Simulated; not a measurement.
# Zn4Mg2Ga2, PBE: a self-consistent calculation at fixed positions

Program: an electronic-structure code (development build), plane waves with its own PAW datasets. The cell is a known structure type with other elements put in, then strained and with its atoms displaced. It was generated, and needn't be a real material.

## Input

Lengths are in Å, energies in eV and positions fractional. Keys for the starting density, mixing and convergence are left out.

```yaml
crystal:
  lattice:
    - [2.11513, 3.656338, 6.6e-05]
    - [-2.111644, 3.654325, -0.006386]
    - [0.012518, -0.007079, 8.184687]
  atoms:
    - { symbol: Zn, position: [0.358477, 0.321348, 0.109423] }
    - { symbol: Zn, position: [0.730075, 0.671371, 0.614354] }
    - { symbol: Zn, position: [0.391412, 0.264105, 0.391096] }
    - { symbol: Zn, position: [0.737512, 0.670352, 0.915969] }
    - { symbol: Mg, position: [0.677799, 0.639085, 0.224921] }
    - { symbol: Mg, position: [0.33863, 0.320479, 0.711208] }
    - { symbol: Ga, position: [0.984059, 0.006967, 0.98676] }
    - { symbol: Ga, position: [0.981806, 0.976572, 0.475055] }
kpoints:
  mp_grid: { grid: [5, 5, 3], shift: [0.0, 0.5, 0.5] }
magnetization:
  spin_polarized: false
scf:
  occupations: { method: gaussian, width: 0.0286 }
  lower_state_search: "off"
hamiltonian:
  pseudopotentials: { kind: paw }
  xc: pbe
basis:
  ecutwfc: 420
```

## Result

- Free energy: -24688.0553 eV per cell, -3086.0069 eV per atom (its zero depends on the PAW datasets)
- Energy extrapolated to zero smearing: -24688.0546 eV per cell
- Valence electrons: 94
- k-points at the start of the run: 38
- Spin: not polarised

Electrons near each atom are the smooth valence density's integral over a sphere (radii in Å: Zn 1.40, Mg 1.40, Ga 1.40). The spheres may overlap, only waves up to 11 Å⁻¹ are summed, and the values aren't ionic charges.

| Atom | Electrons |
|---|---|
| Zn 1 | 11.62 |
| Zn 2 | 11.58 |
| Zn 3 | 11.69 |
| Zn 4 | 11.68 |
| Mg 5 | 9.17 |
| Mg 6 | 9.12 |
| Ga 7 | 12.27 |
| Ga 8 | 12.27 |

Long-wave Fourier components of the smooth valence density, as its integral over the cell times exp(-iG·r), in electrons:

| h k l | d, Å | Re | Im |
|---|---|---|---|
| 0 0 1 | 8.185 | 0.54 | -2.25 |
| 0 0 2 | 4.092 | 15.5 | -2.50 |
| 1 0 0 | 3.661 | -2.43 | 7.98 |
| 0 1 0 | 3.658 | -2.00 | -1.32 |
| 1 1 0 | 3.655 | -12.1 | 8.27 |
| 1 0 1 | 3.344 | -3.73 | 8.14 |
| 0 1 -1 | 3.344 | 4.82 | 3.31 |
| 1 1 -1 | 3.340 | -2.46 | 0.21 |
| 1 0 -1 | 3.340 | 7.32 | -3.13 |
| 1 1 1 | 3.335 | 4.13 | -8.89 |
| 0 1 1 | 3.335 | -10.2 | 1.20 |
| 0 1 -2 | 2.732 | 20.0 | -7.22 |
| 1 0 2 | 2.731 | 18.4 | 9.82 |
| 1 1 -2 | 2.728 | 16.7 | -2.75 |

This state isn't known to be the ground state.
